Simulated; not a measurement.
# Eu6Se8, PBE: a self-consistent calculation at fixed positions

Program: an electronic-structure code (development build), plane waves with its own PAW datasets. The cell is a known structure type with other elements put in, then strained and with its atoms displaced. It was generated, and needn't be a real material.

## Input

Lengths are in Å, energies in eV and positions fractional. Keys for the starting density, mixing and convergence are left out.

```yaml
crystal:
  lattice:
    - [-4.438951, 4.460287, 4.445568]
    - [4.500987, -4.382138, 4.429455]
    - [4.412979, 4.356166, -4.367419]
  atoms:
    - { symbol: Eu, position: [0.289432, 0.675393, 0.377846] }
    - { symbol: Eu, position: [0.329208, 0.25517, 0.611607] }
    - { symbol: Eu, position: [0.779346, 0.923161, 0.151392] }
    - { symbol: Eu, position: [0.175147, 0.778824, 0.834486] }
    - { symbol: Eu, position: [0.659687, 0.358973, 0.23327] }
    - { symbol: Eu, position: [0.853089, 0.121717, 0.717891] }
    - { symbol: Se, position: [0.221911, 0.17239, 0.158711] }
    - { symbol: Se, position: [0.826758, 0.552539, 0.987811] }
    - { symbol: Se, position: [0.514088, 0.038354, 0.352473] }
    - { symbol: Se, position: [0.990034, 0.833892, 0.473987] }
    - { symbol: Se, position: [0.398346, 0.569629, 0.007321] }
    - { symbol: Se, position: [0.654569, 0.577828, 0.556838] }
    - { symbol: Se, position: [0.978124, 0.387938, 0.561193] }
    - { symbol: Se, position: [0.609152, 0.024698, 0.867396] }
kpoints:
  mp_grid: { grid: [3, 3, 3], shift: [0.0, 0.0, 0.0] }
magnetization:
  spin_polarized: false
scf:
  occupations: { method: fermi_dirac }
  lower_state_search: "off"
hamiltonian:
  pseudopotentials: { kind: paw }
  xc: pbe
basis:
  ecutwfc: 420
```

## Result

- Free energy: -96332.9979 eV per cell, -6880.9284 eV per atom (its zero depends on the PAW datasets)
- Energy extrapolated to zero smearing: -96330.5260 eV per cell
- Valence electrons: 230
- k-points at the start of the run: 14
- Spin: not polarised

Electrons near each atom are the smooth valence density's integral over a sphere (radii in Å: Eu 1.40, Se 1.40). The spheres may overlap, only waves up to 11 Å⁻¹ are summed, and the values aren't ionic charges.

| Atom | Electrons |
|---|---|
| Eu 1 | 14.69 |
| Eu 2 | 14.72 |
| Eu 3 | 14.85 |
| Eu 4 | 14.83 |
| Eu 5 | 14.93 |
| Eu 6 | 14.87 |
| Se 7 | 15.03 |
| Se 8 | 15.00 |
| Se 9 | 15.17 |
| Se 10 | 15.16 |
| Se 11 | 15.09 |
| Se 12 | 15.13 |
| Se 13 | 15.31 |
| Se 14 | 15.31 |

Long-wave Fourier components of the smooth valence density, as its integral over the cell times exp(-iG·r), in electrons:

| h k l | d, Å | Re | Im |
|---|---|---|---|
| 0 1 0 | 6.333 | 1.43 | 0.51 |
| 1 0 0 | 6.310 | -7.74 | 13.8 |
| 1 -1 0 | 6.287 | -6.36 | -5.69 |
| 0 0 1 | 6.249 | -10.5 | -4.73 |
| 1 0 -1 | 6.245 | -10.2 | -11.9 |
| 0 1 -1 | 6.199 | 2.50 | 9.41 |
| 1 -1 -1 | 4.457 | 12.0 | 17.8 |
| 1 1 -1 | 4.437 | 1.14 | -0.33 |
| 1 -1 1 | 4.408 | -9.96 | -0.34 |
| 1 1 0 | 3.656 | 3.54 | 11.7 |
| 0 1 1 | 3.650 | 2.96 | 3.82 |
| 1 -2 0 | 3.643 | -11.9 | 23.1 |
| 1 0 1 | 3.632 | -14.1 | 21.4 |
| 2 -1 -1 | 3.631 | 5.08 | 11.9 |

This state isn't known to be the ground state.
